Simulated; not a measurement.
# Pt4Na2, r2SCAN: a self-consistent calculation at fixed positions

Program: an electronic-structure code (development build), plane waves with its own PAW datasets. The cell matches entry 2020042 of the Crystallography Open Database, at 1.010 times its volume per atom.

## Input

Lengths are in Å, energies in eV and positions fractional. Keys for the starting density, mixing and convergence are left out.

```yaml
crystal:
  lattice:
    - [0.0, 3.753534, 3.753534]
    - [3.753534, 0.0, 3.753534]
    - [3.753534, 3.753534, 0.0]
  atoms:
    - { symbol: Pt, position: [0.5, 0.5, 0.5] }
    - { symbol: Pt, position: [0.0, 0.5, 0.5] }
    - { symbol: Pt, position: [0.5, 0.5, 0.0] }
    - { symbol: Pt, position: [0.5, 0.0, 0.5] }
    - { symbol: Na, position: [0.125, 0.125, 0.125] }
    - { symbol: Na, position: [0.875, 0.875, 0.875] }
kpoints:
  mp_grid: { grid: [4, 4, 4], shift: [0.0, 0.0, 0.0] }
magnetization:
  spin_polarized: false
scf:
  occupations: { method: fermi_dirac }
  lower_state_search: "off"
hamiltonian:
  pseudopotentials: { kind: paw }
  xc: r2scan
basis:
  ecutwfc: 500
```

## Result

- Free energy: -53126.7132 eV per cell, -8854.4522 eV per atom (its zero depends on the PAW datasets)
- Energy extrapolated to zero smearing: -53126.6510 eV per cell
- Valence electrons: 90
- k-points at the start of the run: 8
- Spin: not polarised

Electrons near each atom are the smooth valence density's integral over a sphere (radii in Å: Pt 1.40, Na 1.40). The spheres may overlap, only waves up to 11 Å⁻¹ are summed, and the values aren't ionic charges.

| Atom | Electrons |
|---|---|
| Pt 1 | 17.11 |
| Pt 2 | 17.11 |
| Pt 3 | 17.11 |
| Pt 4 | 17.11 |
| Na 5 | 8.36 |
| Na 6 | 8.36 |

Long-wave Fourier components of the smooth valence density, as its integral over the cell times exp(-iG·r), in electrons:

| h k l | d, Å | Re | Im |
|---|---|---|---|
| 0 0 1 | 4.334 | -17.2 | 0.00 |
| 0 1 0 | 4.334 | -17.2 | 0.00 |
| 1 0 0 | 4.334 | -17.2 | 0.00 |
| 1 1 1 | 4.334 | 17.2 | 0.00 |
| 0 1 -1 | 2.654 | 12.4 | 0.00 |
| 1 0 -1 | 2.654 | 12.4 | 0.00 |
| 1 1 2 | 2.654 | -12.4 | 0.00 |
| 1 2 1 | 2.654 | -12.4 | 0.00 |
| 1 -1 0 | 2.654 | 12.4 | 0.00 |
| 2 1 1 | 2.654 | -12.4 | 0.00 |
| 0 2 1 | 2.264 | -23.8 | 0.00 |
| 1 2 2 | 2.264 | -23.8 | 0.00 |
| 1 -1 1 | 2.264 | 23.8 | 0.00 |
| 1 -1 -1 | 2.264 | 23.8 | 0.00 |

This state isn't known to be the ground state.
